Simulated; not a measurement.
# KEuS2, PBE: a self-consistent calculation at fixed positions

Program: an electronic-structure code (development build), plane waves with its own PAW datasets. The cell is a known structure type with other elements put in, then strained and with its atoms displaced. It was generated, and needn't be a real material.

## Input

Lengths are in Å, energies in eV and positions fractional. Keys for the starting density, mixing and convergence are left out.

```yaml
crystal:
  lattice:
    - [1.964648, 3.539159, -0.056097]
    - [-2.079859, 3.605676, -0.046689]
    - [0.021734, -2.486768, 7.286248]
  atoms:
    - { symbol: K, position: [0.00301, 0.009956, 0.984978] }
    - { symbol: Eu, position: [0.545021, 0.45853, 0.499576] }
    - { symbol: S, position: [0.203681, 0.267154, 0.662607] }
    - { symbol: S, position: [0.819654, 0.771387, 0.305839] }
kpoints:
  mp_grid: { grid: [5, 5, 3], shift: [0.5, 0.5, 0.0] }
magnetization:
  spin_polarized: false
scf:
  occupations: { method: fermi_dirac }
  lower_state_search: "off"
hamiltonian:
  pseudopotentials: { kind: paw }
  xc: pbe
basis:
  ecutwfc: 420
```

## Result

- Free energy: -12108.2123 eV per cell, -3027.0531 eV per atom (its zero depends on the PAW datasets)
- Energy extrapolated to zero smearing: -12107.8222 eV per cell
- Valence electrons: 38
- k-points at the start of the run: 38
- Spin: not polarised

Electrons near each atom are the smooth valence density's integral over a sphere (radii in Å: K 1.40, Eu 1.40, S 1.32). The spheres may overlap, only waves up to 11 Å⁻¹ are summed, and the values aren't ionic charges.

| Atom | Electrons |
|---|---|
| K 1 | 7.83 |
| Eu 2 | 14.95 |
| S 3 | 5.51 |
| S 4 | 5.38 |

Long-wave Fourier components of the smooth valence density, as its integral over the cell times exp(-iG·r), in electrons:

| h k l | d, Å | Re | Im |
|---|---|---|---|
| 0 0 1 | 7.250 | -11.9 | 0.21 |
| 0 0 2 | 3.625 | 12.5 | 0.26 |
| 1 1 -1 | 3.539 | -4.78 | -0.89 |
| 0 1 0 | 3.516 | -4.70 | -3.21 |
| 1 0 0 | 3.417 | -2.21 | 2.70 |
| 0 1 -1 | 3.400 | 10.0 | 3.18 |
| 1 1 0 | 3.363 | 10.2 | 0.49 |
| 1 0 -1 | 3.324 | 9.30 | -2.51 |
| 1 1 -2 | 3.025 | 19.0 | -3.46 |
| 0 1 1 | 2.970 | 19.0 | 2.52 |
| 1 0 1 | 2.901 | 17.3 | -2.09 |
| 0 1 -2 | 2.772 | -0.72 | -4.59 |
| 1 0 -2 | 2.737 | -1.74 | 0.97 |
| 1 1 1 | 2.721 | -0.93 | -0.10 |

This state isn't known to be the ground state.
